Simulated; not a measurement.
# VIr3, a composed functional: a self-consistent calculation at fixed positions

Program: an electronic-structure code (development build), plane waves with its own PAW datasets. The cell is a known structure type with other elements put in, at an estimated volume. It was generated, and needn't be a real material.

## Input

Lengths are in Å, energies in eV and positions fractional. Keys for the starting density, mixing and convergence are left out.

```yaml
crystal:
  lattice:
    - [3.834026, 0.0, 0.0]
    - [0.0, 3.834026, 0.0]
    - [0.0, 0.0, 3.834026]
  atoms:
    - { symbol: V, position: [0.0, 0.0, 0.0], spin: 2.0 }
    - { symbol: Ir, position: [0.0, 0.5, 0.5], spin: 1.0 }
    - { symbol: Ir, position: [0.5, 0.0, 0.5], spin: 1.0 }
    - { symbol: Ir, position: [0.5, 0.5, 0.0], spin: 1.0 }
kpoints:
  mp_grid: { grid: [5, 5, 5], shift: [0, 0, 0] }
magnetization:
  spin_polarized: true
scf:
  occupations: { method: fermi_dirac }
hamiltonian:
  pseudopotentials: { kind: paw }
  xc: { exchange: pbesol, correlation: pbesol, exx: { coeff: 0.381 } }
basis:
  ecutwfc: 420
```

## Result

- Free energy: -38462.8286 eV per cell, -9615.7071 eV per atom (its zero depends on the PAW datasets)
- Energy extrapolated to zero smearing: -38462.8250 eV per cell
- Valence electrons: 64
- k-points at the start of the run: 10
- Spin: collinear
- Total spin moment of the cell: about 0.8 μB

Electrons near each atom are the smooth valence density's integral over a sphere (radii in Å: V 1.40, Ir 1.40). The spheres may overlap, only waves up to 11 Å⁻¹ are summed, and the values aren't ionic charges. The spin moments are the program's own, from other spheres that don't overlap.

| Atom | Electrons | Spin moment, μB |
|---|---|---|
| V 1 | 12.35 | 1.44 |
| Ir 2 | 16.21 | -0.41 |
| Ir 3 | 16.24 | -0.12 |
| Ir 4 | 16.24 | -0.17 |

Long-wave Fourier components of the smooth valence density, as its integral over the cell times exp(-iG·r), in electrons:

| h k l | d, Å | Re | Im |
|---|---|---|---|
| 0 0 1 | 3.834 | -2.45 | 0.00 |
| 0 1 0 | 3.834 | -2.43 | 0.00 |
| 1 0 0 | 3.834 | -2.50 | 0.00 |
| 0 1 1 | 2.711 | -1.30 | 0.00 |
| 0 1 -1 | 2.711 | -1.30 | 0.00 |
| 1 0 1 | 2.711 | -1.32 | 0.00 |
| 1 0 -1 | 2.711 | -1.32 | 0.00 |
| 1 1 0 | 2.711 | -1.31 | 0.00 |
| 1 -1 0 | 2.711 | -1.31 | 0.00 |
| 1 1 1 | 2.214 | 26.3 | 0.00 |
| 1 1 -1 | 2.214 | 26.3 | 0.00 |
| 1 -1 1 | 2.214 | 26.3 | 0.00 |
| 1 -1 -1 | 2.214 | 26.3 | 0.00 |
| 0 0 2 | 1.917 | 20.9 | 0.00 |

This state isn't known to be the ground state.
